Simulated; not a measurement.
# K6Sb6O18, a composed functional: a self-consistent calculation at fixed positions

Program: an electronic-structure code (development build), plane waves with its own PAW datasets. The cell is a slab in vacuum. It was generated, and needn't be a real material.

## Input

Lengths are in Å, energies in eV and positions fractional. Keys for the starting density, mixing and convergence are left out.

```yaml
crystal:
  lattice:
    - [5.347877, 0.0, 0.0]
    - [-2.447585, -6.400427, 0.0]
    - [0.0, 0.0, 26.016996]
  atoms:
    - { symbol: K, position: [0.10424, 0.193554, 0.112498] }
    - { symbol: K, position: [0.667638, 0.353759, 0.280601] }
    - { symbol: K, position: [0.266625, 0.516405, 0.453275] }
    - { symbol: K, position: [0.506247, 0.006036, 0.062739] }
    - { symbol: K, position: [0.091844, 0.155128, 0.231737] }
    - { symbol: K, position: [0.680516, 0.331908, 0.404739] }
    - { symbol: Sb, position: [0.841405, 0.635223, 0.139911] }
    - { symbol: Sb, position: [0.380706, 0.786561, 0.318187] }
    - { symbol: Sb, position: [0.000858, 0.961742, 0.492352] }
    - { symbol: Sb, position: [0.792336, 0.539916, 0.02493] }
    - { symbol: Sb, position: [0.357374, 0.711302, 0.195539] }
    - { symbol: Sb, position: [0.958389, 0.890206, 0.36771] }
    - { symbol: O, position: [0.200547, 0.786281, 0.13549] }
    - { symbol: O, position: [0.78828, 0.951796, 0.30454] }
    - { symbol: O, position: [0.373783, 0.130872, 0.475989] }
    - { symbol: O, position: [0.191566, 0.683456, 0.013944] }
    - { symbol: O, position: [0.78051, 0.841297, 0.188617] }
    - { symbol: O, position: [0.373847, 0.015707, 0.360686] }
    - { symbol: O, position: [0.69745, 0.756135, 0.080013] }
    - { symbol: O, position: [0.308104, 0.910534, 0.259362] }
    - { symbol: O, position: [0.885411, 0.077872, 0.426736] }
    - { symbol: O, position: [0.370432, 0.380976, 0.0412] }
    - { symbol: O, position: [0.95223, 0.552507, 0.211954] }
    - { symbol: O, position: [0.563314, 0.718306, 0.382308] }
    - { symbol: O, position: [0.393191, 0.502461, 0.156083] }
    - { symbol: O, position: [0.975163, 0.652293, 0.326199] }
    - { symbol: O, position: [0.587997, 0.844451, 0.501257] }
    - { symbol: O, position: [0.854229, 0.432368, 0.087395] }
    - { symbol: O, position: [0.46759, 0.60389, 0.263705] }
    - { symbol: O, position: [0.045393, 0.763738, 0.435036] }
kpoints:
  mp_grid: { grid: [4, 3, 1], shift: [0.5, 0.0, 0.0] }
magnetization:
  spin_polarized: false
scf:
  occupations: { method: fermi_dirac }
  lower_state_search: "off"
hamiltonian:
  pseudopotentials: { kind: paw }
  xc:
    exchange: { pbe: { weight: 1.0, kappa: 0.916, mu: 0.1291 } }
    correlation: { pbe: { weight: 1.0, beta: 0.0679 } }
basis:
  ecutwfc: 420
```

## Result

- Free energy: -57580.1704 eV per cell, -1919.3390 eV per atom (its zero depends on the PAW datasets)
- Energy extrapolated to zero smearing: -57580.0002 eV per cell
- Valence electrons: 252
- k-points at the start of the run: 6
- Spin: not polarised

Electrons near each atom are the smooth valence density's integral over a sphere (radii in Å: K 1.40, Sb 1.40, O 0.95). The spheres may overlap, only waves up to 11 Å⁻¹ are summed, and the values aren't ionic charges.

| Atom | Electrons |
|---|---|
| K 1 | 7.94 |
| K 2 | 7.97 |
| K 3 | 7.91 |
| K 4 | 7.92 |
| K 5 | 7.92 |
| K 6 | 7.92 |
| Sb 7 | 13.94 |
| Sb 8 | 14.03 |
| Sb 9 | 13.31 |
| Sb 10 | 13.40 |
| Sb 11 | 13.90 |
| Sb 12 | 13.66 |
| O 13 | 5.86 |
| O 14 | 5.67 |
| O 15 | 5.48 |
| O 16 | 5.43 |
| O 17 | 5.66 |
| O 18 | 5.70 |
| O 19 | 5.61 |
| O 20 | 5.74 |
| O 21 | 5.62 |
| O 22 | 5.40 |
| O 23 | 5.62 |
| O 24 | 5.66 |
| O 25 | 5.76 |
| O 26 | 5.70 |
| O 27 | 5.39 |
| O 28 | 5.82 |
| O 29 | 5.67 |
| O 30 | 5.65 |

Long-wave Fourier components of the smooth valence density, as the integral over the cell of the density times exp(-iG·r), in electrons:

| h k l | d, Å | Re | Im |
|---|---|---|---|
| 0 0 1 | 26.017 | -7.08 | -154 |
| 0 0 2 | 13.008 | 8.14 | -1.26 |
| 0 0 3 | 8.672 | -6.09 | -47.3 |
| 0 0 4 | 6.504 | 5.87 | -4.24 |
| 0 1 0 | 6.400 | 1.25 | 62.1 |
| 0 1 1 | 6.215 | -2.23 | 0.92 |
| 0 1 -1 | 6.215 | -90.4 | -2.50 |
| 0 1 2 | 5.743 | 2.56 | 16.0 |
| 0 1 -2 | 5.743 | 3.17 | -44.5 |
| 0 0 5 | 5.203 | -7.89 | -16.8 |
| 0 1 3 | 5.150 | -3.89 | 1.57 |
| 0 1 -3 | 5.150 | -2.25 | -1.11 |
| 1 0 0 | 4.995 | 8.34 | 2.51 |
| 1 0 1 | 4.905 | -6.45 | 6.07 |

This state isn't known to be the ground state.
